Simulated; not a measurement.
# Co4Cl4O8, PBE +U: a self-consistent calculation at fixed positions

Program: an electronic-structure code (development build), plane waves with its own PAW datasets. The cell is a known structure type with other elements put in, at an estimated volume. It was generated, and needn't be a real material.

## Input

Lengths are in Å, energies in eV and positions fractional. Keys for the starting density, mixing and convergence are left out.

```yaml
crystal:
  lattice:
    - [2.6578543, 2.75958964, -6.38056265]
    - [2.6578543, -2.75958964, 0.0]
    - [2.6578543, 2.75958964, 6.38056265]
  atoms:
    - { symbol: Co, position: [0.0, 0.0, 0.0], spin: 3.0 }
    - { symbol: Co, position: [0.5, 0.0, 0.5], spin: 3.0 }
    - { symbol: Co, position: [0.25, 0.0, 0.75], spin: -3.0 }
    - { symbol: Co, position: [0.75, 0.0, 0.25], spin: -3.0 }
    - { symbol: Cl, position: [0.109305, 0.53139, 0.359305] }
    - { symbol: Cl, position: [0.609305, 0.53139, 0.859305] }
    - { symbol: Cl, position: [0.390695, 0.46861, 0.140695] }
    - { symbol: Cl, position: [0.890695, 0.46861, 0.640695] }
    - { symbol: O, position: [0.4342, 0.469, 0.6842] }
    - { symbol: O, position: [0.9342, 0.469, 0.1842] }
    - { symbol: O, position: [0.0658, 0.531, 0.8158] }
    - { symbol: O, position: [0.5658, 0.531, 0.3158] }
    - { symbol: O, position: [0.3595, 0.1184, 0.1095] }
    - { symbol: O, position: [0.8595, 0.1184, 0.6095] }
    - { symbol: O, position: [0.1405, 0.8816, 0.3905] }
    - { symbol: O, position: [0.6405, 0.8816, 0.8905] }
kpoints:
  mp_grid: { grid: [3, 5, 3], shift: [0.0, 0.0, 0.0] }
magnetization:
  spin_polarized: true
scf:
  occupations: { method: fermi_dirac }
hamiltonian:
  pseudopotentials: { kind: paw }
  xc: pbe
  hubbard:
    projectors: all-electron-ortho-atomic
    sites: [{ species: Co, l: d, u_eff: 1.02 }]
basis:
  ecutwfc: 420
```

## Result

- Free energy: -29319.0301 eV per cell, -1832.4394 eV per atom (its zero depends on the PAW datasets)
- Energy extrapolated to zero smearing: -29318.9950 eV per cell
- Valence electrons: 144
- k-points at the start of the run: 23
- Spin: collinear
- Total spin moment of the cell: about 0.0 μB

Electrons near each atom are the smooth valence density's integral over a sphere (radii in Å: Co 1.39, Cl 1.28, O 0.95). The spheres may overlap, only waves up to 11 Å⁻¹ are summed, and the values aren't ionic charges. The spin moments are the program's own, from other spheres that don't overlap.

| Atom | Electrons | Spin moment, μB |
|---|---|---|
| Co 1 | 15.94 | 1.88 |
| Co 2 | 15.94 | 1.88 |
| Co 3 | 15.94 | -1.88 |
| Co 4 | 15.94 | -1.88 |
| Cl 5 | 9.49 | 0.00 |
| Cl 6 | 9.49 | 0.00 |
| Cl 7 | 9.49 | 0.00 |
| Cl 8 | 9.49 | 0.00 |
| O 9 | 6.17 | 0.00 |
| O 10 | 6.17 | 0.00 |
| O 11 | 6.17 | 0.00 |
| O 12 | 6.17 | 0.00 |
| O 13 | 6.17 | 0.00 |
| O 14 | 6.17 | 0.00 |
| O 15 | 6.17 | 0.00 |
| O 16 | 6.17 | 0.00 |

Long-wave Fourier components of the smooth valence density, as its integral over the cell times exp(-iG·r), in electrons:

| h k l | d, Å | Re | Im |
|---|---|---|---|
| 0 1 0 | 3.829 | 33.5 | 0.00 |
| 1 0 1 | 3.829 | 33.5 | 0.00 |
| 1 -1 -1 | 3.283 | 11.4 | 0.00 |
| 2 0 0 | 3.283 | 11.4 | 0.00 |
| 0 0 2 | 3.283 | -11.4 | 0.00 |
| 1 1 -1 | 3.283 | -11.4 | 0.00 |
| 2 0 -2 | 3.190 | 1.56 | 0.00 |
| 1 -1 1 | 2.760 | 39.6 | 0.00 |
| 1 1 1 | 2.658 | 30.8 | 0.00 |
| 2 -1 0 | 2.533 | -28.4 | 0.00 |
| 0 1 -2 | 2.533 | 28.4 | 0.00 |
| 1 0 -3 | 2.451 | 57.8 | 0.00 |
| 2 1 -2 | 2.451 | 57.8 | 0.00 |
| 2 -1 -2 | 2.451 | 57.8 | 0.00 |

This state isn't known to be the ground state.
